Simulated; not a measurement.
# Co5Dy, HSE06: a self-consistent calculation at fixed positions

Program: an electronic-structure code (development build), plane waves with its own PAW datasets. The cell is a known structure type with other elements put in, at an estimated volume. It was generated, and needn't be a real material.

## Input

Lengths are in Å, energies in eV and positions fractional. Keys for the starting density, mixing and convergence are left out.

```yaml
crystal:
  lattice:
    - [2.489718, 4.312315, 0.0]
    - [-2.489718, 4.312315, 0.0]
    - [0.0, 0.0, 3.986158]
  atoms:
    - { symbol: Co, position: [0.5, 0.5, 0.5] }
    - { symbol: Co, position: [0.5, 0.0, 0.5] }
    - { symbol: Co, position: [0.0, 0.5, 0.5] }
    - { symbol: Co, position: [0.3333, 0.3334, 0.0] }
    - { symbol: Co, position: [0.6666, 0.6667, 0.0] }
    - { symbol: Dy, position: [0.0, 0.0, 0.0] }
kpoints:
  mp_grid: { grid: [3, 3, 3], shift: [0, 0, 0] }
magnetization:
  spin_polarized: false
scf:
  occupations: { method: cold, width: 0.0277 }
hamiltonian:
  pseudopotentials: { kind: paw }
  xc: hse06
basis:
  ecutwfc: 420
```

## Result

The hybrid ran on the mesh above. Its free energy and density were then corrected to a 4×4×5 mesh, by adding the change that a PBE run showed between the two meshes.

- Free energy: -36214.8767 eV per cell, -6035.8128 eV per atom (its zero depends on the PAW datasets)
- Valence electrons: 105
- Spin: not polarised

Electrons near each atom are the smooth valence density's integral over a sphere (radii in Å: Co 1.39, Dy 1.40). The spheres may overlap, only waves up to 11 Å⁻¹ are summed, and the values aren't ionic charges.

| Atom | Electrons |
|---|---|
| Co 1 | 16.89 |
| Co 2 | 16.88 |
| Co 3 | 16.89 |
| Co 4 | 16.81 |
| Co 5 | 16.81 |
| Dy 6 | 17.90 |

Long-wave Fourier components of the smooth valence density, as its integral over the cell times exp(-iG·r), in electrons:

| h k l | d, Å | Re | Im |
|---|---|---|---|
| 1 0 0 | 4.312 | -13.6 | 0.00 |
| 0 1 0 | 4.312 | -13.6 | 0.00 |
| 1 1 0 | 4.312 | -13.6 | 0.00 |
| 0 0 1 | 3.986 | 0.82 | 0.00 |
| 0 1 1 | 2.927 | 12.4 | 0.00 |
| 0 1 -1 | 2.927 | 12.4 | 0.00 |
| 1 0 1 | 2.927 | 12.4 | 0.00 |
| 1 0 -1 | 2.927 | 12.4 | 0.00 |
| 1 1 1 | 2.927 | 12.4 | 0.00 |
| 1 1 -1 | 2.927 | 12.4 | 0.00 |
| 1 -1 0 | 2.490 | 22.1 | 0.01 |
| 2 1 0 | 2.490 | 22.1 | 0.01 |
| 1 2 0 | 2.490 | 22.1 | -0.01 |
| 2 0 0 | 2.156 | 29.8 | -0.01 |

This state isn't known to be the ground state.
